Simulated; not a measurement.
# Co2S2C, PBE +U: a self-consistent calculation at fixed positions

Program: an electronic-structure code (development build), plane waves with its own PAW datasets. The cell is a known structure type with other elements put in, at an estimated volume. It was generated, and needn't be a real material.

## Input

Lengths are in Å, energies in eV and positions fractional. Keys for the starting density, mixing and convergence are left out.

```yaml
crystal:
  lattice:
    - [3.07832724, 0.0, 0.0]
    - [-1.53916362, 2.66591197, 0.0]
    - [0.0, 0.0, 8.04847424]
  symmetry: { detect: false, time_reversal: true }
  atoms:
    - { symbol: Co, position: [0.3333, 0.6667, 0.141], spin: 3.0 }
    - { symbol: Co, position: [0.6667, 0.3333, 0.859], spin: -3.0 }
    - { symbol: S, position: [0.3333, 0.6667, 0.667] }
    - { symbol: S, position: [0.6667, 0.3333, 0.333] }
    - { symbol: C, position: [0.0, 0.0, 0.0] }
kpoints:
  mp_grid: { grid: [7, 7, 3], shift: [0.0, 0.0, 0.0] }
magnetization:
  spin_polarized: true
scf:
  occupations: { method: fermi_dirac }
  lower_state_search: standard
hamiltonian:
  pseudopotentials: { kind: paw }
  xc: pbe
  hubbard:
    projectors: all-electron-ortho-atomic
    sites:
      - { species: Co, l: d, u_eff: 3.93 }
      - { species: S, l: p, u_eff: 0.0 }
    v: [{ species: [Co, S], l: [d, p], v: 0.87, r_cut: 2.826 }]
basis:
  ecutwfc: 420
```

## Result

- Free energy: -12300.9222 eV per cell, -2460.1844 eV per atom (its zero depends on the PAW datasets)
- Energy extrapolated to zero smearing: -12300.8784 eV per cell
- Valence electrons: 50
- k-points at the start of the run: 74
- Spin: collinear, with every site's spin moment under 0.01 μB

Electrons near each atom are the smooth valence density's integral over a sphere (radii in Å: Co 1.39, S 1.32, C 1.06). The spheres may overlap, only waves up to 11 Å⁻¹ are summed, and the values aren't ionic charges.

| Atom | Electrons |
|---|---|
| Co 1 | 16.99 |
| Co 2 | 16.99 |
| S 3 | 5.18 |
| S 4 | 5.18 |
| C 5 | 3.58 |

Long-wave Fourier components of the smooth valence density, as its integral over the cell times exp(-iG·r), in electrons:

| h k l | d, Å | Re | Im |
|---|---|---|---|
| 0 0 1 | 8.049 | 18.9 | 0.00 |
| 0 0 2 | 4.024 | -6.51 | 0.00 |
| 0 0 3 | 2.683 | -14.9 | 0.00 |
| 0 1 0 | 2.666 | -11.8 | 0.00 |
| 1 0 0 | 2.666 | -11.8 | 0.00 |
| 1 -1 0 | 2.666 | -11.9 | 0.00 |
| 0 1 1 | 2.531 | 8.14 | 0.00 |
| 0 1 -1 | 2.531 | -17.1 | 0.00 |
| 1 0 1 | 2.531 | -17.1 | 0.00 |
| 1 0 -1 | 2.531 | 8.14 | 0.00 |
| 1 -1 1 | 2.531 | 8.13 | 0.00 |
| 1 -1 -1 | 2.531 | -17.1 | 0.00 |
| 0 1 2 | 2.223 | 23.6 | 0.00 |
| 0 1 -2 | 2.223 | -15.3 | 0.00 |

This state isn't known to be the ground state.
